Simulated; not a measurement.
# Er3Ga3Rh3, r2SCAN: a self-consistent calculation at fixed positions

Program: an electronic-structure code (development build), plane waves with its own PAW datasets. The cell is a known structure type with other elements put in, then strained and with its atoms displaced. It was generated, and needn't be a real material.

## Input

Lengths are in Å, energies in eV and positions fractional. Keys for the starting density, mixing and convergence are left out.

```yaml
crystal:
  lattice:
    - [6.922016, 0.046356, -0.063115]
    - [-3.420862, 6.20697, 0.050562]
    - [-0.032467, 0.011288, 3.72699]
  atoms:
    - { symbol: Er, position: [0.593716, 0.002579, 0.481435] }
    - { symbol: Er, position: [0.380416, 0.419952, 0.484929] }
    - { symbol: Er, position: [0.019371, 0.61726, 0.496297] }
    - { symbol: Ga, position: [0.299208, 0.032152, 0.997935] }
    - { symbol: Ga, position: [0.738274, 0.729267, 0.976296] }
    - { symbol: Ga, position: [0.040241, 0.263662, 0.979915] }
    - { symbol: Rh, position: [0.313684, 0.663175, 0.99083] }
    - { symbol: Rh, position: [0.657116, 0.301395, 0.966352] }
    - { symbol: Rh, position: [0.993644, 0.998972, 0.506592] }
kpoints:
  mp_grid: { grid: [3, 3, 5], shift: [0.5, 0.0, 0.0] }
magnetization:
  spin_polarized: false
scf:
  occupations: { method: fermi_dirac }
  lower_state_search: standard
hamiltonian:
  pseudopotentials: { kind: paw }
  xc: r2scan
basis:
  ecutwfc: 500
```

## Result

- Free energy: -66912.8334 eV per cell, -7434.7593 eV per atom (its zero depends on the PAW datasets)
- Energy extrapolated to zero smearing: -66912.2726 eV per cell
- Valence electrons: 156
- k-points at the start of the run: 23
- Spin: not polarised

Electrons near each atom are the smooth valence density's integral over a sphere (radii in Å: Er 1.40, Ga 1.40, Rh 1.40). The spheres may overlap, only waves up to 11 Å⁻¹ are summed, and the values aren't ionic charges.

| Atom | Electrons |
|---|---|
| Er 1 | 20.19 |
| Er 2 | 20.20 |
| Er 3 | 20.20 |
| Ga 4 | 12.36 |
| Ga 5 | 12.10 |
| Ga 6 | 12.30 |
| Rh 7 | 16.62 |
| Rh 8 | 16.47 |
| Rh 9 | 16.47 |

Long-wave Fourier components of the smooth valence density, as its integral over the cell times exp(-iG·r), in electrons:

| h k l | d, Å | Re | Im |
|---|---|---|---|
| 0 1 0 | 6.230 | -0.60 | -0.37 |
| 1 0 0 | 6.084 | -3.33 | -7.97 |
| 1 -1 0 | 6.016 | -4.05 | 4.20 |
| 0 0 1 | 3.727 | -6.66 | 2.96 |
| 1 1 0 | 3.582 | -0.48 | 22.2 |
| 1 -2 0 | 3.541 | -0.65 | 6.55 |
| 2 -1 0 | 3.460 | 14.4 | -9.99 |
| 0 1 1 | 3.207 | -3.19 | -6.56 |
| 1 0 -1 | 3.196 | -5.51 | -1.99 |
| 1 -1 -1 | 3.195 | -6.07 | -4.32 |
| 0 1 -1 | 3.189 | -5.23 | -4.49 |
| 1 0 1 | 3.160 | -10.3 | 2.16 |
| 1 -1 1 | 3.142 | -3.05 | -3.08 |
| 0 2 0 | 3.115 | 11.8 | -10.3 |

This state isn't known to be the ground state.
